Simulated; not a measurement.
# Li2MnTeO6, r2SCAN: a self-consistent calculation at fixed positions

Program: an electronic-structure code (development build), plane waves with its own PAW datasets. The cell is a known structure type with other elements put in, at an estimated volume. It was generated, and needn't be a real material.

## Input

Lengths are in Å, energies in eV and positions fractional. Keys for the starting density, mixing and convergence are left out.

```yaml
crystal:
  lattice:
    - [2.533368, -4.387919, 0.0]
    - [-2.533368, 1.462636, 4.521913]
    - [-2.533368, -4.387919, 0.0]
  atoms:
    - { symbol: Li, position: [0.572, 0.858, 0.714] }
    - { symbol: Li, position: [0.53, 0.295, 0.235] }
    - { symbol: Mn, position: [0.0004, 0.0006, 0.9998], spin: 4.5 }
    - { symbol: Te, position: [0.9884, 0.4826, 0.5058] }
    - { symbol: O, position: [0.838, 0.213, 0.873] }
    - { symbol: O, position: [0.086, 0.213, 0.289] }
    - { symbol: O, position: [0.502, 0.213, 0.625] }
    - { symbol: O, position: [0.84, 0.731, 0.777] }
    - { symbol: O, position: [0.508, 0.731, 0.383] }
    - { symbol: O, position: [0.114, 0.731, 0.109] }
kpoints:
  mp_grid: { grid: [5, 4, 4], shift: [0.5, 0.5, 0.5] }
magnetization:
  spin_polarized: true
scf:
  occupations: { method: gaussian, width: 0.0575 }
hamiltonian:
  pseudopotentials: { kind: paw }
  xc: r2scan
basis:
  ecutwfc: 500
```

## Result

- Free energy: -14721.6379 eV per cell, -1472.1638 eV per atom (its zero depends on the PAW datasets)
- Energy extrapolated to zero smearing: -14721.6379 eV per cell
- Valence electrons: 73
- k-points at the start of the run: 40
- Spin: collinear
- Total spin moment of the cell: about 3.0 μB

Electrons near each atom are the smooth valence density's integral over a sphere (radii in Å: Li 1.40, Mn 1.40, Te 1.40, O 0.95). The spheres may overlap, only waves up to 11 Å⁻¹ are summed, and the values aren't ionic charges. The spin moments are the program's own, from other spheres that don't overlap.

| Atom | Electrons | Spin moment, μB |
|---|---|---|
| Li 1 | 3.84 | 0.00 |
| Li 2 | 3.47 | 0.00 |
| Mn 3 | 15.10 | 2.63 |
| Te 4 | 14.86 | 0.01 |
| O 5 | 5.79 | 0.01 |
| O 6 | 5.79 | 0.01 |
| O 7 | 5.79 | 0.01 |
| O 8 | 5.69 | 0.00 |
| O 9 | 5.69 | 0.00 |
| O 10 | 5.69 | 0.00 |

Long-wave Fourier components of the smooth valence density, as its integral over the cell times exp(-iG·r), in electrons:

| h k l | d, Å | Re | Im |
|---|---|---|---|
| 0 1 0 | 4.522 | 3.00 | -1.40 |
| 1 -1 0 | 4.175 | -0.06 | 1.12 |
| 0 0 1 | 4.175 | -0.06 | 1.12 |
| 1 0 1 | 4.175 | -0.06 | -1.12 |
| 1 0 0 | 3.684 | 21.1 | 4.98 |
| 0 1 1 | 3.684 | 21.1 | 4.98 |
| 1 -1 1 | 3.684 | 21.1 | -4.98 |
| 1 -2 0 | 2.683 | 16.8 | -0.33 |
| 0 1 -1 | 2.683 | 16.8 | 0.33 |
| 1 1 1 | 2.683 | 16.8 | 0.33 |
| 1 -1 -1 | 2.533 | 9.27 | -0.43 |
| 2 -1 1 | 2.533 | 9.27 | 0.43 |
| 1 0 2 | 2.533 | 9.27 | -0.43 |
| 1 1 0 | 2.308 | 1.27 | -0.70 |

This state isn't known to be the ground state.
